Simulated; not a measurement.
# Mg2Ba2Ge2, a composed functional: a self-consistent calculation at fixed positions

Program: an electronic-structure code (development build), plane waves with its own PAW datasets. The cell matches entry 9008328 of the Crystallography Open Database, at 0.978 times its volume per atom.

## Input

Lengths are in Å, energies in eV and positions fractional. Keys for the starting density, mixing and convergence are left out.

```yaml
crystal:
  lattice:
    - [4.60556051, 0.0, 0.0]
    - [0.0, 4.60556051, 0.0]
    - [0.0, 0.0, 7.86121535]
  atoms:
    - { symbol: Mg, position: [0.0, 0.0, 0.0] }
    - { symbol: Mg, position: [0.5, 0.5, 0.0] }
    - { symbol: Ba, position: [0.5, 0.0, 0.661] }
    - { symbol: Ba, position: [0.0, 0.5, 0.339] }
    - { symbol: Ge, position: [0.5, 0.0, 0.205] }
    - { symbol: Ge, position: [0.0, 0.5, 0.795] }
kpoints:
  mp_grid: { grid: [4, 4, 3], shift: [0.5, 0.5, 0.5] }
magnetization:
  spin_polarized: false
scf:
  occupations: { method: fermi_dirac, width: 0.023 }
  lower_state_search: "off"
hamiltonian:
  pseudopotentials: { kind: paw }
  xc: { exchange: r2scan, correlation: pbe }
basis:
  ecutwfc: 500
```

## Result

- Free energy: -24389.4015 eV per cell, -4064.9003 eV per atom (its zero depends on the PAW datasets)
- Energy extrapolated to zero smearing: -24389.4015 eV per cell
- Valence electrons: 68
- k-points at the start of the run: 6
- Spin: not polarised

Electrons near each atom are the smooth valence density's integral over a sphere (radii in Å: Mg 1.40, Ba 1.40, Ge 1.40). The spheres may overlap, only waves up to 11 Å⁻¹ are summed, and the values aren't ionic charges.

| Atom | Electrons |
|---|---|
| Mg 1 | 8.94 |
| Mg 2 | 8.94 |
| Ba 3 | 7.37 |
| Ba 4 | 7.37 |
| Ge 5 | 12.95 |
| Ge 6 | 12.95 |

Long-wave Fourier components of the smooth valence density, as its integral over the cell times exp(-iG·r), in electrons:

| h k l | d, Å | Re | Im |
|---|---|---|---|
| 0 0 1 | 7.861 | 17.3 | 0.00 |
| 0 1 1 | 3.974 | 0.00 | -13.0 |
| 0 1 -1 | 3.974 | 0.00 | 13.0 |
| 1 0 1 | 3.974 | 0.00 | 13.0 |
| 1 0 -1 | 3.974 | 0.00 | -13.0 |
| 0 0 2 | 3.931 | -7.91 | 0.00 |
| 1 1 0 | 3.257 | -13.6 | 0.00 |
| 1 -1 0 | 3.257 | -13.6 | 0.00 |
| 1 1 1 | 3.009 | 12.5 | 0.00 |
| 1 1 -1 | 3.009 | 12.5 | 0.00 |
| 1 -1 1 | 3.009 | 12.5 | 0.00 |
| 1 -1 -1 | 3.009 | 12.5 | 0.00 |
| 0 1 2 | 2.990 | 0.00 | -16.5 |
| 0 1 -2 | 2.990 | 0.00 | 16.5 |

This state isn't known to be the ground state.
